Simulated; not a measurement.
# Pb4O2F2Cl2, a composed functional: a self-consistent calculation at fixed positions

Program: an electronic-structure code (development build), plane waves with its own PAW datasets. The cell matches entry 9012903 of the Crystallography Open Database, at 1.018 times its volume per atom.

## Input

Lengths are in Å, energies in eV and positions fractional. Keys for the starting density, mixing and convergence are left out.

```yaml
crystal:
  lattice:
    - [-5.75675128, 0.0, 0.0]
    - [0.0, -2.88079017, 6.30847222]
    - [0.0, 2.88079017, 6.30847222]
  atoms:
    - { symbol: Pb, position: [0.77954, 0.89651, 0.39651] }
    - { symbol: Pb, position: [0.22046, 0.39651, 0.89651] }
    - { symbol: Pb, position: [0.77954, 0.60349, 0.10349] }
    - { symbol: Pb, position: [0.22046, 0.10349, 0.60349] }
    - { symbol: O, position: [0.0, 0.25, 0.25] }
    - { symbol: O, position: [0.0, 0.75, 0.75] }
    - { symbol: F, position: [0.5, 0.25, 0.25] }
    - { symbol: F, position: [0.5, 0.75, 0.75] }
    - { symbol: Cl, position: [0.7773, 0.25, 0.75] }
    - { symbol: Cl, position: [0.2227, 0.75, 0.25] }
kpoints:
  mp_grid: { grid: [3, 4, 4], shift: [0.0, 0.5, 0.5] }
magnetization:
  spin_polarized: false
scf:
  occupations: { method: fermi_dirac }
  lower_state_search: "off"
hamiltonian:
  pseudopotentials: { kind: paw }
  xc: { exchange: { rpbe: 0.85, slater: 0.15 }, correlation: pbesol }
basis:
  ecutwfc: 420
```

## Result

- Free energy: -52413.2727 eV per cell, -5241.3273 eV per atom (its zero depends on the PAW datasets)
- Energy extrapolated to zero smearing: -52413.2727 eV per cell
- Valence electrons: 96
- k-points at the start of the run: 12
- Spin: not polarised

Electrons near each atom are the smooth valence density's integral over a sphere (radii in Å: Pb 1.40, O 0.95, F 0.96, Cl 1.28). The spheres may overlap, only waves up to 11 Å⁻¹ are summed, and the values aren't ionic charges.

| Atom | Electrons |
|---|---|
| Pb 1 | 11.86 |
| Pb 2 | 11.86 |
| Pb 3 | 11.86 |
| Pb 4 | 11.86 |
| O 5 | 5.64 |
| O 6 | 5.64 |
| F 7 | 6.68 |
| F 8 | 6.68 |
| Cl 9 | 6.18 |
| Cl 10 | 6.18 |

Long-wave Fourier components of the smooth valence density, as its integral over the cell times exp(-iG·r), in electrons:

| h k l | d, Å | Re | Im |
|---|---|---|---|
| 0 1 1 | 6.309 | -25.0 | 0.00 |
| 1 0 0 | 5.757 | 8.41 | 0.00 |
| 1 1 1 | 4.252 | 1.68 | 0.00 |
| 1 -1 -1 | 4.252 | 1.68 | 0.00 |
| 1 0 1 | 3.876 | 12.8 | 0.00 |
| 1 0 -1 | 3.876 | -12.8 | 0.00 |
| 1 1 0 | 3.876 | -12.8 | 0.00 |
| 1 -1 0 | 3.876 | 12.8 | 0.00 |
| 0 2 2 | 3.154 | 1.24 | 0.00 |
| 1 1 2 | 2.926 | -33.2 | 0.00 |
| 1 2 1 | 2.926 | 33.2 | 0.00 |
| 1 -2 -1 | 2.926 | -33.2 | 0.00 |
| 1 -1 -2 | 2.926 | 33.2 | 0.00 |
| 0 1 -1 | 2.881 | -15.7 | 0.00 |

This state isn't known to be the ground state.
